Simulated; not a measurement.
# Pr5Br8, r2SCAN: a self-consistent calculation at fixed positions

Program: an electronic-structure code (development build), plane waves with its own PAW datasets. The cell is a known structure type with other elements put in, then strained and with its atoms displaced. It was generated, and needn't be a real material.

## Input

Lengths are in Å, energies in eV and positions fractional. Keys for the starting density, mixing and convergence are left out.

```yaml
crystal:
  lattice:
    - [-0.009018, 3.934976, 0.011296]
    - [1.059473, -1.94159, 9.610119]
    - [10.538243, -1.991863, -0.186257]
  atoms:
    - { symbol: Pr, position: [0.484725, 0.653242, 0.371439] }
    - { symbol: Pr, position: [0.527216, 0.39124, 0.615654] }
    - { symbol: Br, position: [0.967722, 0.142939, 0.758792] }
    - { symbol: Br, position: [0.038432, 0.806838, 0.229269] }
    - { symbol: Br, position: [0.586131, 0.164074, 0.090262] }
    - { symbol: Br, position: [0.27829, 0.828765, 0.882205] }
    - { symbol: Pr, position: [0.017161, 0.99376, 0.969753] }
    - { symbol: Br, position: [0.335603, 0.484076, 0.151432] }
    - { symbol: Br, position: [0.720084, 0.515511, 0.850525] }
    - { symbol: Br, position: [0.326431, 0.157621, 0.426891] }
    - { symbol: Br, position: [0.637495, 0.846168, 0.587359] }
    - { symbol: Pr, position: [0.828703, 0.343934, 0.348813] }
    - { symbol: Pr, position: [0.189158, 0.640505, 0.669452] }
kpoints:
  mp_grid: { grid: [5, 2, 2], shift: [0.5, 0.0, 0.5] }
magnetization:
  spin_polarized: false
scf:
  occupations: { method: fermi_dirac }
  lower_state_search: standard
hamiltonian:
  pseudopotentials: { kind: paw }
  xc: r2scan
basis:
  ecutwfc: 500
```

## Result

- Free energy: -57099.0650 eV per cell, -4392.2358 eV per atom (its zero depends on the PAW datasets)
- Energy extrapolated to zero smearing: -57098.2708 eV per cell
- Valence electrons: 121
- k-points at the start of the run: 10
- Spin: not polarised

Electrons near each atom are the smooth valence density's integral over a sphere (radii in Å: Pr 1.40, Br 1.40). The spheres may overlap, only waves up to 11 Å⁻¹ are summed, and the values aren't ionic charges.

| Atom | Electrons |
|---|---|
| Pr 1 | 10.48 |
| Pr 2 | 10.53 |
| Br 3 | 6.23 |
| Br 4 | 6.22 |
| Br 5 | 6.16 |
| Br 6 | 6.33 |
| Pr 7 | 10.66 |
| Br 8 | 6.13 |
| Br 9 | 6.19 |
| Br 10 | 6.24 |
| Br 11 | 6.22 |
| Pr 12 | 10.51 |
| Pr 13 | 10.59 |

Long-wave Fourier components of the smooth valence density, as its integral over the cell times exp(-iG·r), in electrons:

| h k l | d, Å | Re | Im |
|---|---|---|---|
| 0 0 1 | 10.491 | -10.5 | 3.69 |
| 0 1 0 | 9.632 | -11.3 | 3.00 |
| 0 1 1 | 7.445 | 15.2 | 2.94 |
| 0 1 -1 | 6.791 | 25.6 | -1.27 |
| 0 0 2 | 5.245 | -3.67 | 3.62 |
| 0 2 0 | 4.816 | -0.98 | -1.25 |
| 0 1 2 | 4.796 | 13.9 | 0.13 |
| 0 2 1 | 4.538 | 18.2 | 7.11 |
| 0 1 -2 | 4.438 | 14.3 | -8.97 |
| 0 2 -1 | 4.232 | 12.7 | -8.56 |
| 1 0 0 | 3.805 | -4.62 | -2.78 |
| 1 -1 -1 | 3.804 | 2.14 | -6.68 |
| 1 0 -1 | 3.787 | 11.0 | -5.53 |
| 1 -1 0 | 3.772 | 2.84 | -2.54 |

This state isn't known to be the ground state.
